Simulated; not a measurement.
# Ga12Ta4B, r2SCAN: a self-consistent calculation at fixed positions

Program: an electronic-structure code (development build), plane waves with its own PAW datasets. The cell is a crystal's, with a point defect. It was generated, and needn't be a real material.

## Input

Lengths are in Å, energies in eV and positions fractional. Keys for the starting density, mixing and convergence are left out.

```yaml
crystal:
  lattice:
    - [1.925382, 1.933452, 4.549854]
    - [5.747296, -1.919833, -4.543397]
    - [1.924576, 5.740818, -4.524273]
  atoms:
    - { symbol: Ga, position: [0.361057, 0.146315, 0.236383] }
    - { symbol: Ga, position: [0.87949, 0.638121, 0.258595] }
    - { symbol: Ga, position: [0.093491, 0.357697, 0.740876] }
    - { symbol: Ga, position: [0.591538, 0.867451, 0.74185] }
    - { symbol: Ta, position: [0.032996, 0.998756, 0.005967] }
    - { symbol: Ta, position: [0.464028, 0.508822, 0.992491] }
    - { symbol: Ta, position: [0.725821, 0.235741, 0.47883] }
    - { symbol: Ta, position: [0.257738, 0.748994, 0.491573] }
    - { symbol: Ga, position: [0.139493, 0.044669, 0.643742] }
    - { symbol: Ga, position: [0.661062, 0.524133, 0.658437] }
    - { symbol: Ga, position: [0.941762, 0.297943, 0.143847] }
    - { symbol: Ga, position: [0.476356, 0.803822, 0.141938] }
    - { symbol: Ga, position: [0.553897, 0.184678, 0.886103] }
    - { symbol: Ga, position: [0.049299, 0.704389, 0.871214] }
    - { symbol: Ga, position: [0.281823, 0.421297, 0.351573] }
    - { symbol: Ga, position: [0.837613, 0.948882, 0.370107] }
    - { symbol: B, position: [0.565628, 0.060771, 0.137122] }
kpoints:
  mp_grid: { grid: [4, 3, 3], shift: [0.5, 0.0, 0.0] }
magnetization:
  spin_polarized: false
scf:
  occupations: { method: gaussian, width: 0.0116 }
  lower_state_search: "off"
hamiltonian:
  pseudopotentials: { kind: paw }
  xc: r2scan
basis:
  ecutwfc: 500
```

## Result

- Free energy: -85412.0279 eV per cell, -5024.2369 eV per atom (its zero depends on the PAW datasets)
- Energy extrapolated to zero smearing: -85412.0277 eV per cell
- Valence electrons: 211
- k-points at the start of the run: 18
- Spin: not polarised

Electrons near each atom are the smooth valence density's integral over a sphere (radii in Å: Ga 1.40, Ta 1.40, B 1.15). The spheres may overlap, only waves up to 11 Å⁻¹ are summed, and the values aren't ionic charges.

| Atom | Electrons |
|---|---|
| Ga 1 | 12.94 |
| Ga 2 | 12.26 |
| Ga 3 | 12.19 |
| Ga 4 | 12.25 |
| Ta 5 | 11.24 |
| Ta 6 | 11.15 |
| Ta 7 | 11.14 |
| Ta 8 | 11.11 |
| Ga 9 | 12.19 |
| Ga 10 | 12.06 |
| Ga 11 | 12.38 |
| Ga 12 | 12.59 |
| Ga 13 | 12.62 |
| Ga 14 | 12.12 |
| Ga 15 | 12.20 |
| Ga 16 | 12.35 |
| B 17 | 3.71 |

Long-wave Fourier components of the smooth valence density, as its integral over the cell times exp(-iG·r), in electrons:

| h k l | d, Å | Re | Im |
|---|---|---|---|
| 0 0 1 | 7.050 | 3.82 | -5.04 |
| 0 1 0 | 6.735 | 5.67 | -4.09 |
| 0 1 1 | 5.966 | -2.44 | -1.77 |
| 1 0 0 | 5.003 | 1.12 | -2.45 |
| 1 -1 0 | 4.766 | 3.57 | 2.91 |
| 1 -1 -1 | 4.543 | -6.83 | -2.33 |
| 0 1 -1 | 4.216 | 3.97 | 1.92 |
| 1 0 -1 | 4.136 | -4.68 | -1.63 |
| 1 0 1 | 4.027 | -5.61 | -2.97 |
| 0 1 2 | 3.667 | 2.63 | -1.84 |
| 1 -1 1 | 3.539 | 2.36 | -4.05 |
| 1 1 0 | 3.536 | -3.63 | -0.22 |
| 0 2 1 | 3.532 | -12.3 | 0.68 |
| 0 0 2 | 3.525 | -21.9 | -0.39 |

This state isn't known to be the ground state.
